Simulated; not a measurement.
# Bi2P2O8, LDA: a self-consistent calculation at fixed positions

Program: an electronic-structure code (development build), plane waves with its own PAW datasets. The cell matches entry 7023720 of the Crystallography Open Database, at 1.049 times its volume per atom.

## Input

Lengths are in Å, energies in eV and positions fractional. Keys for the starting density, mixing and convergence are left out.

```yaml
crystal:
  lattice:
    - [4.95962444, 0.0, 0.0]
    - [0.0, 7.18165658, 0.0]
    - [-0.52459384, 0.0, 4.74940076]
  atoms:
    - { symbol: Bi, position: [0.1424, 0.25, 0.1671] }
    - { symbol: Bi, position: [0.8576, 0.75, 0.8329] }
    - { symbol: P, position: [0.3733, 0.75, 0.3027] }
    - { symbol: P, position: [0.6267, 0.25, 0.6973] }
    - { symbol: O, position: [0.6761, 0.75, 0.2291] }
    - { symbol: O, position: [0.3239, 0.25, 0.7709] }
    - { symbol: O, position: [0.6013, 0.25, 0.3655] }
    - { symbol: O, position: [0.3987, 0.75, 0.6345] }
    - { symbol: O, position: [0.2102, 0.5802, 0.175] }
    - { symbol: O, position: [0.7898, 0.0802, 0.825] }
    - { symbol: O, position: [0.7898, 0.4198, 0.825] }
    - { symbol: O, position: [0.2102, 0.9198, 0.175] }
kpoints:
  mp_grid: { grid: [4, 3, 4], shift: [0.5, 0.5, 0.5] }
magnetization:
  spin_polarized: false
scf:
  occupations: { method: gaussian, width: 0.1192 }
  lower_state_search: "off"
hamiltonian:
  pseudopotentials: { kind: paw }
  xc: lda
basis:
  ecutwfc: 420
```

## Result

- Free energy: -30069.0943 eV per cell, -2505.7579 eV per atom (its zero depends on the PAW datasets)
- Energy extrapolated to zero smearing: -30069.0943 eV per cell
- Valence electrons: 88
- k-points at the start of the run: 16
- Spin: not polarised

Electrons near each atom are the smooth valence density's integral over a sphere (radii in Å: Bi 1.40, P 1.39, O 0.95). The spheres may overlap, only waves up to 11 Å⁻¹ are summed, and the values aren't ionic charges.

| Atom | Electrons |
|---|---|
| Bi 1 | 12.53 |
| Bi 2 | 12.53 |
| P 3 | 9.25 |
| P 4 | 9.25 |
| O 5 | 5.82 |
| O 6 | 5.82 |
| O 7 | 5.79 |
| O 8 | 5.79 |
| O 9 | 5.84 |
| O 10 | 5.84 |
| O 11 | 5.84 |
| O 12 | 5.84 |

Long-wave Fourier components of the smooth valence density, as its integral over the cell times exp(-iG·r), in electrons:

| h k l | d, Å | Re | Im |
|---|---|---|---|
| 1 0 0 | 4.930 | 1.40 | 0.00 |
| 0 0 1 | 4.749 | 13.0 | 0.00 |
| 1 1 0 | 4.064 | -5.35 | 0.00 |
| 1 -1 0 | 4.064 | 5.35 | 0.00 |
| 0 1 1 | 3.962 | -1.18 | 0.00 |
| 0 1 -1 | 3.962 | 1.18 | 0.00 |
| 1 0 -1 | 3.625 | 32.8 | 0.00 |
| 0 2 0 | 3.591 | -31.6 | 0.00 |
| 1 0 1 | 3.247 | -4.81 | 0.00 |
| 1 1 -1 | 3.236 | -0.11 | 0.00 |
| 1 -1 -1 | 3.236 | 0.11 | 0.00 |
| 1 1 1 | 2.958 | -14.3 | 0.00 |
| 1 -1 1 | 2.958 | 14.3 | 0.00 |
| 1 2 0 | 2.902 | 5.69 | 0.00 |

This state isn't known to be the ground state.
